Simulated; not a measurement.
# Mn2P2, PBE +U: a self-consistent calculation at fixed positions

Program: an electronic-structure code (development build), plane waves with its own PAW datasets. The cell is a known structure type with other elements put in, at an estimated volume. It was generated, and needn't be a real material.

## Input

Lengths are in Å, energies in eV and positions fractional. Keys for the starting density, mixing and convergence are left out.

```yaml
crystal:
  lattice:
    - [5.16803931, 2.58401966, 2.58401966]
    - [2.58401966, 5.16803931, 2.58401966]
    - [2.58401966, 2.58401966, 5.16803931]
  atoms:
    - { symbol: Mn, position: [0.0, 0.0, 0.0], spin: 4.5 }
    - { symbol: Mn, position: [0.5, 0.5, 0.5], spin: 4.5 }
    - { symbol: P, position: [0.25, 0.25, 0.25] }
    - { symbol: P, position: [0.75, 0.75, 0.75] }
kpoints:
  mp_grid: { grid: [6, 6, 6], shift: [0.0, 0.0, 0.0] }
magnetization:
  spin_polarized: true
scf:
  occupations: { method: fermi_dirac }
hamiltonian:
  pseudopotentials: { kind: paw }
  xc: pbe
  hubbard:
    sites: [{ species: Mn, l: d, u_eff: 3.64 }]
    projectors: all-electron-ortho-atomic
basis:
  ecutwfc: 420
```

## Result

- Free energy: -9306.8742 eV per cell, -2326.7186 eV per atom (its zero depends on the PAW datasets)
- Energy extrapolated to zero smearing: -9306.8569 eV per cell
- Valence electrons: 40
- k-points at the start of the run: 32
- Spin: collinear
- Total spin moment of the cell: about 8.1 μB

Electrons near each atom are the smooth valence density's integral over a sphere (radii in Å: Mn 1.40, P 1.39). The spheres may overlap, only waves up to 11 Å⁻¹ are summed, and the values aren't ionic charges. The spin moments are the program's own, from other spheres that don't overlap.

| Atom | Electrons | Spin moment, μB |
|---|---|---|
| Mn 1 | 14.07 | 4.15 |
| Mn 2 | 14.07 | 4.15 |
| P 3 | 4.56 | -0.30 |
| P 4 | 4.56 | -0.30 |

Long-wave Fourier components of the smooth valence density, as the integral over the cell of the density times exp(-iG·r), in electrons:

| h k l | d, Å | Re | Im |
|---|---|---|---|
| 2 2 2 | 2.984 | 17.0 | 0.00 |
| 0 1 1 | 2.984 | 17.0 | 0.00 |
| 1 1 0 | 2.984 | 17.0 | 0.00 |
| 1 0 1 | 2.984 | 17.0 | 0.00 |
| 1 1 2 | 2.584 | 21.0 | 0.00 |
| 1 2 1 | 2.584 | 21.0 | 0.00 |
| 2 1 1 | 2.584 | 21.0 | 0.00 |
| 2 3 3 | 1.827 | 13.8 | 0.00 |
| 3 3 2 | 1.827 | 13.8 | 0.00 |
| 3 2 3 | 1.827 | 13.8 | 0.00 |
| 1 0 -1 | 1.827 | 13.8 | 0.00 |
| 0 1 -1 | 1.827 | 13.8 | 0.00 |
| 1 -1 0 | 1.827 | 13.8 | 0.00 |
| 3 4 3 | 1.558 | 11.5 | 0.00 |

This state isn't known to be the ground state.
